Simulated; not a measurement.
# Nd2Pd2K2O6, PBE: a self-consistent calculation at fixed positions

Program: an electronic-structure code (development build), plane waves with its own PAW datasets. The cell matches entry 4307585 of the Crystallography Open Database, at 0.970 times its volume per atom.

## Input

Lengths are in Å, energies in eV and positions fractional. Keys for the starting density, mixing and convergence are left out.

```yaml
crystal:
  lattice:
    - [0.0, 3.904827, 0.0]
    - [6.536408, -1.952413, 0.0]
    - [1.884947, 0.0, -7.049488]
  atoms:
    - { symbol: Nd, position: [0.65034, 0.30068, 0.92053] }
    - { symbol: Nd, position: [0.34966, 0.69932, 0.07947] }
    - { symbol: Pd, position: [0.00657, 0.01314, 0.22218] }
    - { symbol: Pd, position: [0.99343, 0.98686, 0.77782] }
    - { symbol: K, position: [0.35705, 0.7141, 0.56401] }
    - { symbol: K, position: [0.64295, 0.2859, 0.43599] }
    - { symbol: O, position: [0.8318, 0.6636, 0.8674] }
    - { symbol: O, position: [0.1682, 0.3364, 0.1326] }
    - { symbol: O, position: [0.4937, 0.9874, 0.8019] }
    - { symbol: O, position: [0.5063, 0.0126, 0.1981] }
    - { symbol: O, position: [0.1516, 0.3032, 0.7212] }
    - { symbol: O, position: [0.8484, 0.6968, 0.2788] }
kpoints:
  mp_grid: { grid: [5, 3, 3], shift: [0.5, 0.5, 0.5] }
magnetization:
  spin_polarized: false
scf:
  occupations: { method: fermi_dirac }
  lower_state_search: "off"
hamiltonian:
  pseudopotentials: { kind: paw }
  xc: pbe
basis:
  ecutwfc: 420
```

## Result

- Free energy: -35092.8885 eV per cell, -2924.4074 eV per atom (its zero depends on the PAW datasets)
- Energy extrapolated to zero smearing: -35092.2958 eV per cell
- Valence electrons: 118
- k-points at the start of the run: 23
- Spin: not polarised

Electrons near each atom are the smooth valence density's integral over a sphere (radii in Å: Nd 1.40, Pd 1.40, K 1.40, O 0.95). The spheres may overlap, only waves up to 11 Å⁻¹ are summed, and the values aren't ionic charges.

| Atom | Electrons |
|---|---|
| Nd 1 | 11.60 |
| Nd 2 | 11.60 |
| Pd 3 | 17.82 |
| Pd 4 | 17.82 |
| K 5 | 7.90 |
| K 6 | 7.90 |
| O 7 | 5.65 |
| O 8 | 5.65 |
| O 9 | 5.76 |
| O 10 | 5.76 |
| O 11 | 5.64 |
| O 12 | 5.64 |

Long-wave Fourier components of the smooth valence density, as its integral over the cell times exp(-iG·r), in electrons:

| h k l | d, Å | Re | Im |
|---|---|---|---|
| 0 0 1 | 7.050 | 21.4 | 0.00 |
| 0 1 0 | 6.315 | 23.3 | 0.00 |
| 0 1 1 | 5.456 | 6.97 | 0.00 |
| 0 1 -1 | 4.196 | -0.62 | 0.00 |
| 1 -1 0 | 3.731 | 10.4 | 0.00 |
| 1 0 0 | 3.731 | 10.4 | 0.00 |
| 0 0 2 | 3.525 | -25.6 | 0.00 |
| 0 1 2 | 3.485 | -24.9 | 0.00 |
| 1 0 1 | 3.406 | 0.61 | 0.00 |
| 1 -1 -1 | 3.406 | 0.61 | 0.00 |
| 0 2 1 | 3.207 | -2.76 | 0.00 |
| 1 0 -1 | 3.198 | 3.48 | 0.00 |
| 1 -1 1 | 3.198 | 3.48 | 0.00 |
| 0 2 0 | 3.157 | 0.51 | 0.00 |

This state isn't known to be the ground state.
